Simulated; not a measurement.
# Se2SrVBi2Cl2B2, a composed functional: a self-consistent calculation at fixed positions

Program: an electronic-structure code (development build), plane waves with its own PAW datasets. The cell is a stack of two films. It was generated, and needn't be a real material.

## Input

Lengths are in Å, energies in eV and positions fractional. Keys for the starting density, mixing and convergence are left out.

```yaml
crystal:
  lattice:
    - [7.082463, 0.004093, 0.086265]
    - [-0.002208, -3.953265, -0.035057]
    - [0.096258, 0.072515, 8.134364]
  atoms:
    - { symbol: Se, position: [0.946331, 0.35213, 0.338128] }
    - { symbol: Se, position: [0.477261, 0.365043, 0.06267] }
    - { symbol: Sr, position: [0.197924, 0.868743, 0.210008] }
    - { symbol: V, position: [0.710511, 0.867839, 0.211355] }
    - { symbol: Bi, position: [0.601293, 0.701724, 0.850031] }
    - { symbol: Bi, position: [0.946834, 0.182364, 0.605153] }
    - { symbol: Cl, position: [0.417131, 0.193817, 0.608107] }
    - { symbol: Cl, position: [0.12443, 0.683012, 0.850826] }
    - { symbol: B, position: [0.777446, 0.694036, 0.604759] }
    - { symbol: B, position: [0.775221, 0.196299, 0.861223] }
kpoints:
  mp_grid: { grid: [3, 5, 3], shift: [0.0, 0.0, 0.0] }
magnetization:
  spin_polarized: false
scf:
  occupations: { method: fermi_dirac, width: 0.0735 }
  lower_state_search: "off"
hamiltonian:
  pseudopotentials: { kind: paw }
  xc: { exchange: { b88: 0.63, rpbe: 0.37 }, correlation: lda }
basis:
  ecutwfc: 420
```

## Result

- Free energy: -45147.0772 eV per cell, -4514.7077 eV per atom (its zero depends on the PAW datasets)
- Energy extrapolated to zero smearing: -45146.9845 eV per cell
- Valence electrons: 105
- k-points at the start of the run: 23
- Spin: not polarised

Electrons near each atom are the smooth valence density's integral over a sphere (radii in Å: Se 1.40, Sr 1.40, V 1.40, Bi 1.40, Cl 1.28, B 1.15). The spheres may overlap, only waves up to 11 Å⁻¹ are summed, and the values aren't ionic charges.

| Atom | Electrons |
|---|---|
| Se 1 | 15.47 |
| Se 2 | 15.32 |
| Sr 3 | 8.11 |
| V 4 | 11.68 |
| Bi 5 | 13.18 |
| Bi 6 | 13.21 |
| Cl 7 | 6.21 |
| Cl 8 | 6.25 |
| B 9 | 2.63 |
| B 10 | 2.56 |

Long-wave Fourier components of the smooth valence density, as its integral over the cell times exp(-iG·r), in electrons:

| h k l | d, Å | Re | Im |
|---|---|---|---|
| 0 0 1 | 8.132 | 6.74 | -6.43 |
| 1 0 0 | 7.081 | 0.79 | 15.9 |
| 1 0 1 | 5.405 | -27.4 | -8.67 |
| 1 0 -1 | 5.278 | -28.5 | 2.88 |
| 0 0 2 | 4.066 | -11.8 | -5.67 |
| 0 1 0 | 3.953 | -4.42 | -7.68 |
| 0 1 -1 | 3.580 | -3.66 | 15.4 |
| 1 0 2 | 3.563 | -15.0 | 3.45 |
| 2 0 0 | 3.541 | 17.5 | 0.66 |
| 0 1 1 | 3.530 | -10.6 | 13.7 |
| 1 0 -2 | 3.490 | -5.73 | -16.7 |
| 1 -1 0 | 3.453 | 6.56 | 10.4 |
| 1 1 0 | 3.450 | 1.34 | -7.60 |
| 2 0 1 | 3.275 | 1.37 | -12.1 |

This state isn't known to be the ground state.
